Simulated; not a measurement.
# AsN4, RPBE: a self-consistent calculation at fixed positions

Program: an electronic-structure code (development build), plane waves with its own PAW datasets. The system is an isolated atom, molecule or cluster in a periodic box.

## Input

Lengths are in Å, energies in eV and positions fractional. Keys for the starting density, mixing and convergence are left out.

```yaml
crystal:
  lattice:
    - [10.305254, 0.0, 0.0]
    - [0.0, 10.239033, 0.0]
    - [0.0, 0.0, 10.097652]
  atoms:
    - { symbol: As, position: [0.503950572, 0.483146752, 0.496452033] }
    - { symbol: "N", position: [0.444563506, 0.37848069, 0.616220051] }
    - { symbol: "N", position: [0.623951415, 0.415416639, 0.417265689] }
    - { symbol: "N", position: [0.553428217, 0.62151931, 0.568066497] }
    - { symbol: "N", position: [0.376048585, 0.513496461, 0.383779949] }
kpoints:
  mp_grid: { grid: [1, 1, 1], shift: [0.0, 0.0, 0.0] }
magnetization:
  spin_polarized: false
scf:
  occupations: { method: fermi_dirac }
  lower_state_search: "off"
hamiltonian:
  pseudopotentials: { kind: paw }
  xc: rpbe
basis:
  ecutwfc: 420
```

## Result

- Free energy: -6386.6977 eV per cell, -1277.3395 eV per atom (its zero depends on the PAW datasets)
- Energy extrapolated to zero smearing: -6386.5552 eV per cell
- Valence electrons: 35
- k-points at the start of the run: 1
- Spin: not polarised

Electrons near each atom are the smooth valence density's integral over a sphere (radii in Å: As 1.40, N 1.02). The spheres may overlap, only waves up to 11 Å⁻¹ are summed, and the values aren't ionic charges.

| Atom | Electrons |
|---|---|
| As 1 | 16.75 |
| N 2 | 4.49 |
| N 3 | 4.67 |
| N 4 | 4.59 |
| N 5 | 4.44 |

Long-wave Fourier components of the smooth valence density, as its integral over the cell times exp(-iG·r), in electrons:

| h k l | d, Å | Re | Im |
|---|---|---|---|
| 1 0 0 | 10.305 | -30.1 | 0.32 |
| 0 1 0 | 10.239 | -30.0 | -3.55 |
| 0 0 1 | 10.098 | -29.9 | -0.71 |
| 1 1 0 | 7.263 | 25.7 | 2.95 |
| 1 -1 0 | 7.263 | 26.1 | -2.67 |
| 1 0 1 | 7.212 | 26.0 | -1.62 |
| 1 0 -1 | 7.212 | 26.2 | -0.36 |
| 0 1 1 | 7.190 | 25.7 | 4.43 |
| 0 1 -1 | 7.190 | 26.1 | 0.85 |
| 1 1 1 | 5.896 | -22.2 | -4.20 |
| 1 1 -1 | 5.896 | -22.9 | 1.10 |
| 1 -1 1 | 5.896 | -22.2 | 4.27 |
| 1 -1 -1 | 5.896 | -23.2 | 0.86 |
| 2 0 0 | 5.153 | 19.3 | -0.58 |

This state isn't known to be the ground state.
